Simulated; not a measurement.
# EuTaO6Ba2, PBE: a self-consistent calculation at fixed positions

Program: an electronic-structure code (development build), plane waves with its own PAW datasets. The cell is a known structure type with other elements put in, then strained and with its atoms displaced. It was generated, and needn't be a real material.

## Input

Lengths are in Å, energies in eV and positions fractional. Keys for the starting density, mixing and convergence are left out.

```yaml
crystal:
  lattice:
    - [0.077436, 4.365938, 4.287104]
    - [4.42021, 0.050006, 4.314534]
    - [4.436354, 4.409512, 0.033863]
  atoms:
    - { symbol: Eu, position: [0.499341, 0.501626, 0.488041] }
    - { symbol: Ta, position: [0.986077, 0.011764, 0.001375] }
    - { symbol: O, position: [0.738704, 0.272485, 0.240124] }
    - { symbol: O, position: [0.269987, 0.748059, 0.246088] }
    - { symbol: O, position: [0.249568, 0.748155, 0.755453] }
    - { symbol: O, position: [0.723925, 0.252899, 0.760679] }
    - { symbol: O, position: [0.216587, 0.244848, 0.773635] }
    - { symbol: O, position: [0.744943, 0.748348, 0.252717] }
    - { symbol: Ba, position: [0.236787, 0.247927, 0.250483] }
    - { symbol: Ba, position: [0.762626, 0.730237, 0.741401] }
kpoints:
  mp_grid: { grid: [4, 4, 4], shift: [0.5, 0.0, 0.0] }
magnetization:
  spin_polarized: false
scf:
  occupations: { method: fermi_dirac }
  lower_state_search: "off"
hamiltonian:
  pseudopotentials: { kind: paw }
  xc: pbe
basis:
  ecutwfc: 420
```

## Result

- Free energy: -34009.2089 eV per cell, -3400.9209 eV per atom (its zero depends on the PAW datasets)
- Energy extrapolated to zero smearing: -34008.8316 eV per cell
- Valence electrons: 86
- k-points at the start of the run: 32
- Spin: not polarised

Electrons near each atom are the smooth valence density's integral over a sphere (radii in Å: Eu 1.40, Ta 1.40, O 0.95, Ba 1.40). The spheres may overlap, only waves up to 11 Å⁻¹ are summed, and the values aren't ionic charges.

| Atom | Electrons |
|---|---|
| Eu 1 | 15.32 |
| Ta 2 | 11.05 |
| O 3 | 5.67 |
| O 4 | 5.65 |
| O 5 | 5.60 |
| O 6 | 5.63 |
| O 7 | 5.68 |
| O 8 | 5.67 |
| Ba 9 | 7.32 |
| Ba 10 | 7.33 |

Long-wave Fourier components of the smooth valence density, as its integral over the cell times exp(-iG·r), in electrons:

| h k l | d, Å | Re | Im |
|---|---|---|---|
| 1 1 1 | 5.078 | -4.17 | -0.80 |
| 0 0 1 | 5.025 | -2.28 | -1.14 |
| 0 1 0 | 5.002 | -5.38 | -0.51 |
| 1 0 0 | 4.960 | -3.74 | 0.84 |
| 0 1 1 | 4.388 | 20.7 | -1.37 |
| 1 0 1 | 4.362 | 20.6 | 2.36 |
| 1 1 0 | 4.284 | 20.7 | -2.40 |
| 1 1 2 | 3.127 | 14.5 | 2.35 |
| 1 2 1 | 3.087 | 14.3 | 1.22 |
| 1 -1 0 | 3.061 | 14.2 | 0.50 |
| 2 1 1 | 3.058 | 14.5 | 0.46 |
| 0 1 -1 | 3.054 | 14.1 | -2.82 |
| 1 0 -1 | 3.044 | 14.1 | -1.93 |
| 1 2 2 | 2.665 | -3.62 | -1.68 |

This state isn't known to be the ground state.
